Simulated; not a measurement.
# Mg6Pt2, PBE: a self-consistent calculation at fixed positions

Program: an electronic-structure code (development build), plane waves with its own PAW datasets. The cell is strained, with displaced atoms. It was generated, and needn't be a real material.

## Input

Lengths are in Å, energies in eV and positions fractional. Keys for the starting density, mixing and convergence are left out.

```yaml
crystal:
  lattice:
    - [4.473941, -0.031663, 6.3e-05]
    - [-2.264391, 3.982158, 0.046377]
    - [0.000114, 0.097434, 8.177761]
  atoms:
    - { symbol: Mg, position: [0.043358, 0.013089, 0.254963] }
    - { symbol: Mg, position: [0.991555, 0.998959, 0.740381] }
    - { symbol: Pt, position: [0.390287, 0.706222, 0.270135] }
    - { symbol: Pt, position: [0.654962, 0.335599, 0.757822] }
    - { symbol: Mg, position: [0.294354, 0.666531, 0.584123] }
    - { symbol: Mg, position: [0.653075, 0.332153, 0.088933] }
    - { symbol: Mg, position: [0.334311, 0.659094, 0.918513] }
    - { symbol: Mg, position: [0.612408, 0.291118, 0.429945] }
kpoints:
  mp_grid: { grid: [5, 5, 3], shift: [0.5, 0.0, 0.0] }
magnetization:
  spin_polarized: false
scf:
  occupations: { method: fermi_dirac }
  lower_state_search: "off"
hamiltonian:
  pseudopotentials: { kind: paw }
  xc: pbe
basis:
  ecutwfc: 420
```

## Result

- Free energy: -36592.8013 eV per cell, -4574.1002 eV per atom (its zero depends on the PAW datasets)
- Energy extrapolated to zero smearing: -36592.7494 eV per cell
- Valence electrons: 96
- k-points at the start of the run: 38
- Spin: not polarised

Electrons near each atom are the smooth valence density's integral over a sphere (radii in Å: Mg 1.40, Pt 1.40). The spheres may overlap, only waves up to 11 Å⁻¹ are summed, and the values aren't ionic charges.

| Atom | Electrons |
|---|---|
| Mg 1 | 9.28 |
| Mg 2 | 9.23 |
| Pt 3 | 17.10 |
| Pt 4 | 17.10 |
| Mg 5 | 9.17 |
| Mg 6 | 9.09 |
| Mg 7 | 9.05 |
| Mg 8 | 9.17 |

Long-wave Fourier components of the smooth valence density, as its integral over the cell times exp(-iG·r), in electrons:

| h k l | d, Å | Re | Im |
|---|---|---|---|
| 0 0 1 | 8.176 | -2.62 | 0.46 |
| 0 0 2 | 4.088 | -26.1 | 3.17 |
| 0 1 0 | 3.965 | -8.88 | -0.23 |
| 1 -1 0 | 3.920 | -11.3 | -2.55 |
| 1 0 0 | 3.873 | -19.0 | -1.98 |
| 0 1 1 | 3.601 | 6.70 | -5.34 |
| 1 -1 -1 | 3.551 | -6.74 | 0.96 |
| 0 1 -1 | 3.535 | -11.1 | 3.07 |
| 1 -1 1 | 3.519 | 9.58 | -1.78 |
| 1 0 1 | 3.516 | -8.02 | 7.64 |
| 1 0 -1 | 3.485 | 8.34 | -1.70 |
| 0 1 2 | 2.880 | -13.8 | -1.28 |
| 1 -1 -2 | 2.846 | -9.50 | 0.10 |
| 1 0 2 | 2.828 | -6.06 | -6.42 |

This state isn't known to be the ground state.
